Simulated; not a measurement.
# Se6Al4, PBE: a self-consistent calculation at fixed positions

Program: an electronic-structure code (development build), plane waves with its own PAW datasets. The cell is strained, with displaced atoms. It was generated, and needn't be a real material.

## Input

Lengths are in Å, energies in eV and positions fractional. Keys for the starting density, mixing and convergence are left out.

```yaml
crystal:
  lattice:
    - [-0.255473, 6.880406, 0.135916]
    - [5.890601, -3.661891, -0.112392]
    - [3.778769, -0.270111, -6.588853]
  atoms:
    - { symbol: Se, position: [0.754191, 0.353972, 0.989098] }
    - { symbol: Se, position: [0.576849, 0.333984, 0.497766] }
    - { symbol: Se, position: [0.074454, 0.99314, 0.009608] }
    - { symbol: Se, position: [0.929342, 0.006279, 0.501504] }
    - { symbol: Se, position: [0.406178, 0.653925, 0.021669] }
    - { symbol: Se, position: [0.255463, 0.671986, 0.494933] }
    - { symbol: Al, position: [0.456199, 0.084049, 0.88061] }
    - { symbol: Al, position: [0.61135, 0.073642, 0.371769] }
    - { symbol: Al, position: [0.132524, 0.436043, 0.863078] }
    - { symbol: Al, position: [0.265632, 0.407723, 0.369353] }
kpoints:
  mp_grid: { grid: [3, 4, 3], shift: [0.5, 0.0, 0.0] }
magnetization:
  spin_polarized: false
scf:
  occupations: { method: gaussian, width: 0.1756 }
  lower_state_search: "off"
hamiltonian:
  pseudopotentials: { kind: paw }
  xc: pbe
basis:
  ecutwfc: 420
```

## Result

- Free energy: -34971.5535 eV per cell, -3497.1554 eV per atom (its zero depends on the PAW datasets)
- Energy extrapolated to zero smearing: -34971.5535 eV per cell
- Valence electrons: 108
- k-points at the start of the run: 19
- Spin: not polarised

Electrons near each atom are the smooth valence density's integral over a sphere (radii in Å: Se 1.40, Al 1.40). The spheres may overlap, only waves up to 11 Å⁻¹ are summed, and the values aren't ionic charges.

| Atom | Electrons |
|---|---|
| Se 1 | 15.15 |
| Se 2 | 15.08 |
| Se 3 | 14.97 |
| Se 4 | 15.14 |
| Se 5 | 15.25 |
| Se 6 | 15.25 |
| Al 7 | 2.18 |
| Al 8 | 2.19 |
| Al 9 | 2.14 |
| Al 10 | 2.48 |

Long-wave Fourier components of the smooth valence density, as its integral over the cell times exp(-iG·r), in electrons:

| h k l | d, Å | Re | Im |
|---|---|---|---|
| 0 0 1 | 6.556 | -0.18 | -2.44 |
| 1 -1 0 | 5.774 | -0.11 | 0.63 |
| 1 0 0 | 5.530 | -0.70 | -3.94 |
| 0 1 1 | 5.514 | -0.32 | 1.22 |
| 1 -1 -1 | 5.259 | -3.42 | 0.02 |
| 0 1 0 | 4.973 | -1.74 | -2.23 |
| 1 0 1 | 4.864 | -0.10 | 2.36 |
| 1 0 -1 | 3.788 | 3.72 | -0.56 |
| 1 -1 1 | 3.770 | 1.99 | -2.52 |
| 0 1 2 | 3.730 | 3.95 | -1.00 |
| 1 -2 -1 | 3.460 | 1.60 | -35.4 |
| 2 -1 0 | 3.431 | 39.8 | 0.90 |
| 1 -1 -2 | 3.355 | -1.18 | 2.45 |
| 0 0 2 | 3.278 | 68.6 | 0.55 |

This state isn't known to be the ground state.
